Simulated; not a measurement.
# Zr4C4, PBE: a self-consistent calculation at fixed positions

Program: an electronic-structure code (development build), plane waves with its own PAW datasets. The cell is strained, with displaced atoms. It was generated, and needn't be a real material.

## Input

Lengths are in Å, energies in eV and positions fractional. Keys for the starting density, mixing and convergence are left out.

```yaml
crystal:
  lattice:
    - [-4.614463, 0.037262, -0.024468]
    - [0.024468, -0.064785, 4.729234]
    - [2.282204, 4.614816, 2.312066]
  atoms:
    - { symbol: Zr, position: [0.997552, 0.007169, 0.998172] }
    - { symbol: Zr, position: [0.509683, 0.499934, 0.005335] }
    - { symbol: Zr, position: [0.74774, 0.749635, 0.500359] }
    - { symbol: Zr, position: [0.246212, 0.253439, 0.501419] }
    - { symbol: C, position: [0.750942, 0.244895, 0.501141] }
    - { symbol: C, position: [0.260371, 0.748766, 0.50392] }
    - { symbol: C, position: [0.998397, 0.493779, 0.004416] }
    - { symbol: C, position: [0.497597, 0.004767, 0.999623] }
kpoints:
  mp_grid: { grid: [4, 4, 4], shift: [0.0, 0.0, 0.0] }
magnetization:
  spin_polarized: false
scf:
  occupations: { method: fermi_dirac }
  lower_state_search: "off"
hamiltonian:
  pseudopotentials: { kind: paw }
  xc: pbe
basis:
  ecutwfc: 420
```

## Result

- Free energy: -17745.9062 eV per cell, -2218.2383 eV per atom (its zero depends on the PAW datasets)
- Energy extrapolated to zero smearing: -17745.8859 eV per cell
- Valence electrons: 64
- k-points at the start of the run: 36
- Spin: not polarised

Electrons near each atom are the smooth valence density's integral over a sphere (radii in Å: Zr 1.40, C 1.06). The spheres may overlap, only waves up to 11 Å⁻¹ are summed, and the values aren't ionic charges.

| Atom | Electrons |
|---|---|
| Zr 1 | 10.33 |
| Zr 2 | 10.34 |
| Zr 3 | 10.33 |
| Zr 4 | 10.34 |
| C 5 | 3.86 |
| C 6 | 3.84 |
| C 7 | 3.85 |
| C 8 | 3.85 |

Long-wave Fourier components of the smooth valence density, as its integral over the cell times exp(-iG·r), in electrons:

| h k l | d, Å | Re | Im |
|---|---|---|---|
| 0 0 1 | 4.664 | 0.00 | -0.07 |
| 0 1 0 | 4.264 | -0.13 | -0.60 |
| 0 1 1 | 4.171 | 0.11 | -0.13 |
| 1 0 0 | 4.162 | -0.10 | 0.61 |
| 1 0 -1 | 4.110 | 0.00 | 0.33 |
| 1 -1 -1 | 3.319 | 0.00 | -0.66 |
| 1 1 0 | 3.285 | -0.02 | -0.91 |
| 1 -1 0 | 2.744 | 12.5 | 0.51 |
| 1 1 -1 | 2.696 | 12.2 | -0.33 |
| 1 1 1 | 2.676 | 12.1 | -0.42 |
| 1 -1 -2 | 2.666 | 12.0 | 0.59 |
| 0 1 -1 | 2.631 | 0.07 | -0.66 |
| 1 0 1 | 2.598 | 0.16 | 0.52 |
| 0 1 2 | 2.566 | -0.05 | 0.19 |

This state isn't known to be the ground state.
